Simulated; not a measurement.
# O8Lu2V2, r2SCAN: a self-consistent calculation at fixed positions

Program: an electronic-structure code (development build), plane waves with its own PAW datasets. The cell is strained, with displaced atoms. It was generated, and needn't be a real material.

## Input

Lengths are in Å, energies in eV and positions fractional. Keys for the starting density, mixing and convergence are left out.

```yaml
crystal:
  lattice:
    - [-3.5338497, 3.35290611, 3.05060883]
    - [3.46664698, -3.39373125, 3.02073697]
    - [3.5279662, 3.38784775, -3.09684215]
  atoms:
    - { symbol: O, position: [0.53655707, 0.36037168, 0.17294903] }
    - { symbol: O, position: [0.11589971, 0.4032298, 0.29276468] }
    - { symbol: O, position: [0.13223608, 0.36742486, 0.79462067] }
    - { symbol: O, position: [0.1016882, 0.78163557, 0.69654973] }
    - { symbol: O, position: [0.18867819, 0.88361828, 0.30756171] }
    - { symbol: O, position: [0.64323137, 0.45580806, 0.80671915] }
    - { symbol: O, position: [0.60540496, 0.91675674, 0.70092579] }
    - { symbol: O, position: [0.65097268, 0.82136269, 0.20550244] }
    - { symbol: Lu, position: [0.02516608, 0.00921065, 0.0050188] }
    - { symbol: Lu, position: [0.75701308, 0.25104834, 0.52140547] }
    - { symbol: V, position: [0.50533684, 0.49077695, 0.97503092] }
    - { symbol: V, position: [0.24110292, 0.78368428, 0.50933427] }
kpoints:
  mp_grid: { grid: [4, 4, 4], shift: [0.0, 0.5, 0.0] }
magnetization:
  spin_polarized: false
scf:
  occupations: { method: fermi_dirac, width: 0.0446 }
  lower_state_search: "off"
hamiltonian:
  pseudopotentials: { kind: paw }
  xc: r2scan
basis:
  ecutwfc: 500
```

## Result

- Free energy: -39880.6791 eV per cell, -3323.3899 eV per atom (its zero depends on the PAW datasets)
- Energy extrapolated to zero smearing: -39880.6791 eV per cell
- Valence electrons: 124
- k-points at the start of the run: 32
- Spin: not polarised

Electrons near each atom are the smooth valence density's integral over a sphere (radii in Å: O 0.95, Lu 1.40, V 1.40). The spheres may overlap, only waves up to 11 Å⁻¹ are summed, and the values aren't ionic charges.

| Atom | Electrons |
|---|---|
| O 1 | 6.00 |
| O 2 | 5.71 |
| O 3 | 5.89 |
| O 4 | 6.01 |
| O 5 | 6.22 |
| O 6 | 6.15 |
| O 7 | 5.81 |
| O 8 | 5.84 |
| Lu 9 | 23.02 |
| Lu 10 | 23.21 |
| V 11 | 17.12 |
| V 12 | 16.64 |

Long-wave Fourier components of the smooth valence density, as its integral over the cell times exp(-iG·r), in electrons:

| h k l | d, Å | Re | Im |
|---|---|---|---|
| 1 -1 0 | 4.858 | 0.38 | -4.06 |
| 0 0 1 | 4.848 | 0.71 | 4.63 |
| 1 0 -1 | 4.635 | 8.77 | -8.43 |
| 0 1 -1 | 4.541 | 1.42 | 7.03 |
| 0 1 0 | 4.535 | 7.64 | -8.70 |
| 1 0 0 | 4.480 | 9.58 | 4.83 |
| 1 -1 -1 | 3.497 | 58.8 | 3.67 |
| 1 -1 1 | 3.370 | 57.9 | -6.87 |
| 1 1 -1 | 3.035 | 0.87 | -5.05 |
| 1 0 -2 | 2.791 | 0.62 | 4.33 |
| 2 -1 -1 | 2.780 | 6.61 | 4.86 |
| 1 -2 0 | 2.751 | -2.20 | -4.53 |
| 0 1 -2 | 2.738 | 11.3 | -3.72 |
| 0 1 1 | 2.733 | 3.62 | 0.28 |

This state isn't known to be the ground state.
